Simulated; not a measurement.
# Rh3BEr, PBE: a self-consistent calculation at fixed positions

Program: an electronic-structure code (development build), plane waves with its own PAW datasets. The cell is a known structure type with other elements put in, then strained and with its atoms displaced. It was generated, and needn't be a real material.

## Input

Lengths are in Å, energies in eV and positions fractional. Keys for the starting density, mixing and convergence are left out.

```yaml
crystal:
  lattice:
    - [4.157825, 0.015303, 0.008265]
    - [0.015303, 4.128181, -0.008419]
    - [0.008265, -0.008419, 4.232089]
  atoms:
    - { symbol: Rh, position: [0.976758, 0.539236, 0.461833] }
    - { symbol: Rh, position: [0.557616, 0.03343, 0.469526] }
    - { symbol: Rh, position: [0.526141, 0.424111, 0.020334] }
    - { symbol: B, position: [0.478116, 0.566089, 0.495814] }
    - { symbol: Er, position: [0.00417, 0.006081, 0.9766] }
kpoints:
  mp_grid: { grid: [4, 4, 4], shift: [0.5, 0.0, 0.0] }
magnetization:
  spin_polarized: false
scf:
  occupations: { method: fermi_dirac }
  lower_state_search: "off"
hamiltonian:
  pseudopotentials: { kind: paw }
  xc: pbe
basis:
  ecutwfc: 420
```

## Result

- Free energy: -31452.6448 eV per cell, -6290.5290 eV per atom (its zero depends on the PAW datasets)
- Energy extrapolated to zero smearing: -31452.3101 eV per cell
- Valence electrons: 76
- k-points at the start of the run: 32
- Spin: not polarised

Electrons near each atom are the smooth valence density's integral over a sphere (radii in Å: Rh 1.40, B 1.15, Er 1.40). The spheres may overlap, only waves up to 11 Å⁻¹ are summed, and the values aren't ionic charges.

| Atom | Electrons |
|---|---|
| Rh 1 | 16.54 |
| Rh 2 | 16.64 |
| Rh 3 | 16.53 |
| B 4 | 3.38 |
| Er 5 | 20.21 |

Long-wave Fourier components of the smooth valence density, as its integral over the cell times exp(-iG·r), in electrons:

| h k l | d, Å | Re | Im |
|---|---|---|---|
| 0 0 1 | 4.232 | 2.40 | -4.93 |
| 1 0 0 | 4.158 | 3.01 | 8.06 |
| 0 1 0 | 4.128 | 3.84 | -5.43 |
| 1 0 1 | 2.972 | 6.09 | -0.76 |
| 0 1 -1 | 2.961 | 6.23 | -10.1 |
| 1 0 -1 | 2.960 | 3.37 | -6.52 |
| 0 1 1 | 2.949 | 5.55 | -2.48 |
| 1 1 0 | 2.940 | 6.25 | 8.69 |
| 1 -1 0 | 2.919 | 3.72 | -7.79 |
| 1 1 -1 | 2.415 | 33.3 | -7.40 |
| 1 1 1 | 2.415 | 36.4 | 0.83 |
| 1 -1 1 | 2.409 | 33.0 | 0.85 |
| 1 -1 -1 | 2.396 | 35.2 | -7.83 |
| 0 0 2 | 2.116 | 31.1 | 7.33 |

This state isn't known to be the ground state.
